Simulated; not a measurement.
# Bi2, PBE with spin-orbit coupling: a self-consistent calculation at fixed positions

Program: an electronic-structure code (development build), plane waves with its own PAW datasets. The cell matches entry 9008576 of the Crystallography Open Database, at 1.017 times its volume per atom.

## Input

Lengths are in Å, energies in eV and positions fractional. Keys for the starting density, mixing and convergence are left out.

```yaml
crystal:
  lattice:
    - [4.77283541, 0.0, 0.0]
    - [2.58289653, 4.0135504, 0.0]
    - [2.58289653, 1.40932349, 3.75797808]
  atoms:
    - { symbol: Bi, position: [0.237, 0.237, 0.237] }
    - { symbol: Bi, position: [0.763, 0.763, 0.763] }
kpoints:
  mp_grid: { grid: [5, 5, 5], shift: [0.0, 0.0, 0.0] }
magnetization:
  noncollinear: true
  spin_orbit: true
scf:
  occupations: { method: gaussian, width: 0.1977 }
hamiltonian:
  pseudopotentials: { kind: paw_fr }
  xc: pbe
basis:
  ecutwfc: 420
```

## Result

- Free energy: -24876.8741 eV per cell, -12438.4370 eV per atom (its zero depends on the PAW datasets)
- Energy extrapolated to zero smearing: -24876.8692 eV per cell
- Valence electrons: 30
- k-points at the start of the run: 19
- Spin: spinor wavefunctions, with every site's spin moment under 0.01 μB

Electrons near each atom are the smooth valence density's integral over a sphere (radii in Å: Bi 1.40). The spheres may overlap, only waves up to 11 Å⁻¹ are summed, and the values aren't ionic charges.

| Atom | Electrons |
|---|---|
| Bi 1 | 12.84 |
| Bi 2 | 12.84 |

Long-wave Fourier components of the smooth valence density, as its integral over the cell times exp(-iG·r), in electrons:

| h k l | d, Å | Re | Im |
|---|---|---|---|
| 1 1 1 | 3.976 | -4.94 | 0.00 |
| 0 0 1 | 3.758 | 1.59 | 0.00 |
| 0 1 0 | 3.758 | 1.59 | 0.00 |
| 1 0 0 | 3.758 | 1.59 | 0.00 |
| 1 0 1 | 3.299 | -17.1 | 0.00 |
| 1 1 0 | 3.299 | -17.1 | 0.00 |
| 0 1 1 | 3.299 | -17.1 | 0.00 |
| 2 1 1 | 2.382 | 11.1 | 0.00 |
| 1 1 2 | 2.382 | 11.1 | 0.00 |
| 1 2 1 | 2.382 | 11.1 | 0.00 |
| 0 1 -1 | 2.286 | 11.0 | 0.00 |
| 1 0 -1 | 2.286 | 11.0 | 0.00 |
| 1 -1 0 | 2.286 | 11.0 | 0.00 |
| 2 1 2 | 2.043 | 3.60 | 0.00 |

This state isn't known to be the ground state.
